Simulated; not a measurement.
# Be4AsLi, B3LYP: a self-consistent calculation at fixed positions

Program: an electronic-structure code (development build), plane waves with its own PAW datasets. The system is an isolated atom, molecule or cluster in a periodic box.

## Input

Lengths are in Å, energies in eV and positions fractional. Keys for the starting density, mixing and convergence are left out.

```yaml
crystal:
  lattice:
    - [14.585539, 0.0, 0.0]
    - [0.0, 14.999703, 0.0]
    - [0.0, 0.0, 13.433519]
  atoms:
    - { symbol: Be, position: [0.377567744, 0.516831692, 0.412630571] }
    - { symbol: As, position: [0.518160684, 0.485307519, 0.466640667] }
    - { symbol: Li, position: [0.622432256, 0.367142524, 0.409946853] }
    - { symbol: Be, position: [0.415175341, 0.472712092, 0.576062331] }
    - { symbol: Be, position: [0.552906642, 0.576342597, 0.590053147] }
    - { symbol: Be, position: [0.518944571, 0.632857476, 0.413190849] }
kpoints:
  mp_grid: { grid: [1, 1, 1], shift: [0, 0, 0] }
magnetization:
  spin_polarized: false
scf:
  occupations: { method: fermi_dirac }
hamiltonian:
  pseudopotentials: { kind: paw }
  xc: b3lyp
basis:
  ecutwfc: 420
```

## Result

- Free energy: -5432.8131 eV per cell, -905.4689 eV per atom (its zero depends on the PAW datasets)
- Valence electrons: 26
- k-points at the start of the run: 1
- Spin: not polarised

Electrons near each atom are the smooth valence density's integral over a sphere (radii in Å: Be 1.31, As 1.40, Li 1.40). The spheres may overlap, only waves up to 11 Å⁻¹ are summed, and the values aren't ionic charges.

| Atom | Electrons |
|---|---|
| Be 1 | 1.37 |
| As 2 | 14.49 |
| Li 3 | 2.33 |
| Be 4 | 1.49 |
| Be 5 | 1.38 |
| Be 6 | 1.29 |

Long-wave Fourier components of the smooth valence density, as its integral over the cell times exp(-iG·r), in electrons:

| h k l | d, Å | Re | Im |
|---|---|---|---|
| 0 1 0 | 15.000 | -23.3 | -0.74 |
| 1 0 0 | 14.585 | -23.3 | 1.80 |
| 0 0 1 | 13.434 | -23.1 | -4.40 |
| 1 1 0 | 10.457 | 21.9 | -0.74 |
| 1 -1 0 | 10.457 | 20.1 | -1.67 |
| 0 1 1 | 10.007 | 20.2 | 4.69 |
| 0 1 -1 | 10.007 | 21.6 | -2.69 |
| 1 0 1 | 9.881 | 21.6 | 2.15 |
| 1 0 -1 | 9.881 | 20.1 | -5.58 |
| 1 1 1 | 8.252 | -19.8 | -3.63 |
| 1 1 -1 | 8.252 | -19.8 | 4.60 |
| 1 -1 1 | 8.252 | -19.3 | -0.50 |
| 1 -1 -1 | 8.252 | -17.2 | 4.40 |
| 0 2 0 | 7.500 | 17.3 | 2.18 |

This state isn't known to be the ground state.
